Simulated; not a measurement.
# Hf2Br8, a composed functional: a self-consistent calculation at fixed positions

Program: an electronic-structure code (development build), plane waves with its own PAW datasets. The cell is a known structure type with other elements put in, at an estimated volume. It was generated, and needn't be a real material.

## Input

Lengths are in Å, energies in eV and positions fractional. Keys for the starting density, mixing and convergence are left out.

```yaml
crystal:
  lattice:
    - [6.70972, 0.0, 0.0]
    - [0.0, 7.823234, 0.0]
    - [-2.14605, 0.0, 6.214948]
  atoms:
    - { symbol: Hf, position: [0.5, 0.33737, 0.25] }
    - { symbol: Hf, position: [0.5, 0.66263, 0.75] }
    - { symbol: Br, position: [0.2742, 0.6063, 0.0029] }
    - { symbol: Br, position: [0.7258, 0.6063, 0.4971] }
    - { symbol: Br, position: [0.7258, 0.3937, 0.9971] }
    - { symbol: Br, position: [0.2742, 0.3937, 0.5029] }
    - { symbol: Br, position: [0.2443, 0.1375, 0.0233] }
    - { symbol: Br, position: [0.7557, 0.1375, 0.4767] }
    - { symbol: Br, position: [0.7557, 0.8625, 0.9767] }
    - { symbol: Br, position: [0.2443, 0.8625, 0.5233] }
kpoints:
  mp_grid: { grid: [2, 1, 2], shift: [0, 0, 0] }
magnetization:
  spin_polarized: false
scf:
  occupations: { method: fermi_dirac, width: 0.1338 }
hamiltonian:
  pseudopotentials: { kind: paw }
  xc:
    exchange: hjs_pbesol
    correlation: pbesol
    exx: { coeff: 0.333, omega: 0.245 }
basis:
  ecutwfc: 420
```

## Result

The hybrid ran on the mesh above. Its free energy and density were then corrected to a 3×3×3 mesh, by adding the change that a PBEsol run showed between the two meshes.

- Free energy: -53348.5998 eV per cell, -5334.8600 eV per atom (its zero depends on the PAW datasets)
- Valence electrons: 108
- k-points at the start of the run: 4
- Spin: not polarised

Electrons near each atom are the smooth valence density's integral over a sphere (radii in Å: Hf 1.40, Br 1.40). The spheres may overlap, only waves up to 11 Å⁻¹ are summed, and the values aren't ionic charges.

| Atom | Electrons |
|---|---|
| Hf 1 | 23.88 |
| Hf 2 | 23.88 |
| Br 3 | 6.16 |
| Br 4 | 6.16 |
| Br 5 | 6.16 |
| Br 6 | 6.16 |
| Br 7 | 6.15 |
| Br 8 | 6.15 |
| Br 9 | 6.15 |
| Br 10 | 6.15 |

Long-wave Fourier components of the smooth valence density, as the integral over the cell of the density times exp(-iG·r), in electrons:

| h k l | d, Å | Re | Im |
|---|---|---|---|
| 0 1 0 | 7.823 | -28.3 | 0.00 |
| 1 0 0 | 6.342 | -48.9 | 0.00 |
| 1 1 0 | 4.927 | 25.3 | 0.00 |
| 1 -1 0 | 4.927 | 25.3 | 0.00 |
| 0 1 1 | 4.866 | -38.7 | 0.00 |
| 0 1 -1 | 4.866 | 38.7 | 0.00 |
| 1 1 -1 | 4.449 | -38.3 | 0.00 |
| 1 -1 -1 | 4.449 | 38.3 | 0.00 |
| 0 2 0 | 3.912 | -17.0 | 0.00 |
| 1 1 1 | 3.458 | 29.6 | 0.00 |
| 1 -1 1 | 3.458 | -29.6 | 0.00 |
| 1 2 0 | 3.329 | 16.1 | 0.00 |
| 1 -2 0 | 3.329 | 16.1 | 0.00 |
| 0 2 1 | 3.311 | 30.3 | 0.00 |

This state isn't known to be the ground state.
